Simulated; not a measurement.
# BaSbAg2Se4, PBE: a self-consistent calculation at fixed positions

Program: an electronic-structure code (development build), plane waves with its own PAW datasets. The cell is a known structure type with other elements put in, at an estimated volume. It was generated, and needn't be a real material.

## Input

Lengths are in Å, energies in eV and positions fractional. Keys for the starting density, mixing and convergence are left out.

```yaml
crystal:
  lattice:
    - [-3.629052, 3.824903, 4.252357]
    - [3.629052, -3.824903, 4.252357]
    - [3.629052, 3.824903, -4.252357]
  atoms:
    - { symbol: Ba, position: [0.0, 0.0, 0.0] }
    - { symbol: Sb, position: [0.5, 0.5, 0.0] }
    - { symbol: Ag, position: [0.69269, 0.19269, 0.5] }
    - { symbol: Ag, position: [0.30731, 0.80731, 0.5] }
    - { symbol: Se, position: [0.52386, 0.53313, 0.40103] }
    - { symbol: Se, position: [0.1321, 0.12283, 0.59897] }
    - { symbol: Se, position: [0.47614, 0.87717, 0.00927] }
    - { symbol: Se, position: [0.8679, 0.46687, 0.99073] }
kpoints:
  mp_grid: { grid: [3, 3, 4], shift: [0.0, 0.5, 0.0] }
magnetization:
  spin_polarized: false
scf:
  occupations: { method: fermi_dirac }
  lower_state_search: "off"
hamiltonian:
  pseudopotentials: { kind: paw }
  xc: pbe
basis:
  ecutwfc: 420
```

## Result

- Free energy: -49496.0992 eV per cell, -6187.0124 eV per atom (its zero depends on the PAW datasets)
- Energy extrapolated to zero smearing: -49496.0374 eV per cell
- Valence electrons: 127
- k-points at the start of the run: 19
- Spin: not polarised

Electrons near each atom are the smooth valence density's integral over a sphere (radii in Å: Ba 1.40, Sb 1.40, Ag 1.40, Se 1.40). The spheres may overlap, only waves up to 11 Å⁻¹ are summed, and the values aren't ionic charges.

| Atom | Electrons |
|---|---|
| Ba 1 | 7.28 |
| Sb 2 | 13.14 |
| Ag 3 | 17.96 |
| Ag 4 | 17.96 |
| Se 5 | 15.02 |
| Se 6 | 15.02 |
| Se 7 | 15.02 |
| Se 8 | 15.02 |

Long-wave Fourier components of the smooth valence density, as its integral over the cell times exp(-iG·r), in electrons:

| h k l | d, Å | Re | Im |
|---|---|---|---|
| 0 1 -1 | 5.688 | -26.2 | 0.00 |
| 1 0 0 | 5.688 | -26.2 | 0.00 |
| 0 1 0 | 5.521 | -1.16 | 0.00 |
| 1 0 -1 | 5.521 | -1.16 | 0.00 |
| 0 0 1 | 5.265 | -8.97 | 0.00 |
| 1 -1 0 | 5.265 | -8.97 | 0.00 |
| 1 1 -1 | 4.252 | -35.5 | 0.00 |
| 1 -1 1 | 3.825 | 5.70 | 0.00 |
| 1 -1 -1 | 3.629 | 1.96 | 0.00 |
| 0 2 -1 | 3.308 | 31.3 | 34.8 |
| 1 1 0 | 3.308 | 31.3 | -34.8 |
| 1 1 -2 | 3.308 | 31.3 | -34.8 |
| 2 0 -1 | 3.308 | 31.3 | 34.8 |
| 0 1 -2 | 3.144 | 8.35 | 24.0 |

This state isn't known to be the ground state.
